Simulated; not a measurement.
# KYbSe2, LDA: a self-consistent calculation at fixed positions

Program: an electronic-structure code (development build), plane waves with its own PAW datasets. The cell matches entry 8100307 of the Crystallography Open Database, at 0.982 times its volume per atom.

## Input

Lengths are in Å, energies in eV and positions fractional. Keys for the starting density, mixing and convergence are left out.

```yaml
crystal:
  lattice:
    - [2.043294, 3.539088, 0.0]
    - [-2.043294, 3.539088, 0.0]
    - [-2.043294, 1.179693, 7.520743]
  atoms:
    - { symbol: K, position: [0.5, 0.0, 0.5] }
    - { symbol: Yb, position: [0.0, 0.0, 0.0] }
    - { symbol: Se, position: [0.2653, 0.4694, 0.7959] }
    - { symbol: Se, position: [0.7347, 0.5306, 0.2041] }
kpoints:
  mp_grid: { grid: [5, 5, 3], shift: [0.0, 0.5, 0.0] }
magnetization:
  spin_polarized: false
scf:
  occupations: { method: fermi_dirac }
  lower_state_search: "off"
hamiltonian:
  pseudopotentials: { kind: paw }
  xc: lda
basis:
  ecutwfc: 420
```

## Result

- Free energy: -25829.7248 eV per cell, -6457.4312 eV per atom (its zero depends on the PAW datasets)
- Energy extrapolated to zero smearing: -25829.6280 eV per cell
- Valence electrons: 65
- k-points at the start of the run: 24
- Spin: not polarised

Electrons near each atom are the smooth valence density's integral over a sphere (radii in Å: K 1.40, Yb 1.40, Se 1.40). The spheres may overlap, only waves up to 11 Å⁻¹ are summed, and the values aren't ionic charges.

| Atom | Electrons |
|---|---|
| K 1 | 7.87 |
| Yb 2 | 22.01 |
| Se 3 | 15.09 |
| Se 4 | 15.09 |

Long-wave Fourier components of the smooth valence density, as its integral over the cell times exp(-iG·r), in electrons:

| h k l | d, Å | Re | Im |
|---|---|---|---|
| 0 0 1 | 7.521 | 22.8 | 0.00 |
| 0 0 2 | 3.760 | 3.48 | 0.00 |
| 0 1 1 | 3.496 | 9.73 | 0.00 |
| 1 0 0 | 3.496 | 9.73 | 0.00 |
| 1 1 0 | 3.496 | 9.73 | 0.00 |
| 1 0 -1 | 3.377 | -0.04 | 0.00 |
| 1 1 1 | 3.377 | -0.04 | 0.00 |
| 0 1 0 | 3.377 | -0.04 | 0.00 |
| 0 1 2 | 2.998 | 41.7 | 0.00 |
| 1 0 1 | 2.998 | 41.7 | 0.00 |
| 1 1 -1 | 2.998 | 41.7 | 0.00 |
| 1 0 -2 | 2.785 | 1.35 | 0.00 |
| 1 1 2 | 2.785 | 1.35 | 0.00 |
| 0 1 -1 | 2.785 | 1.35 | 0.00 |

This state isn't known to be the ground state.
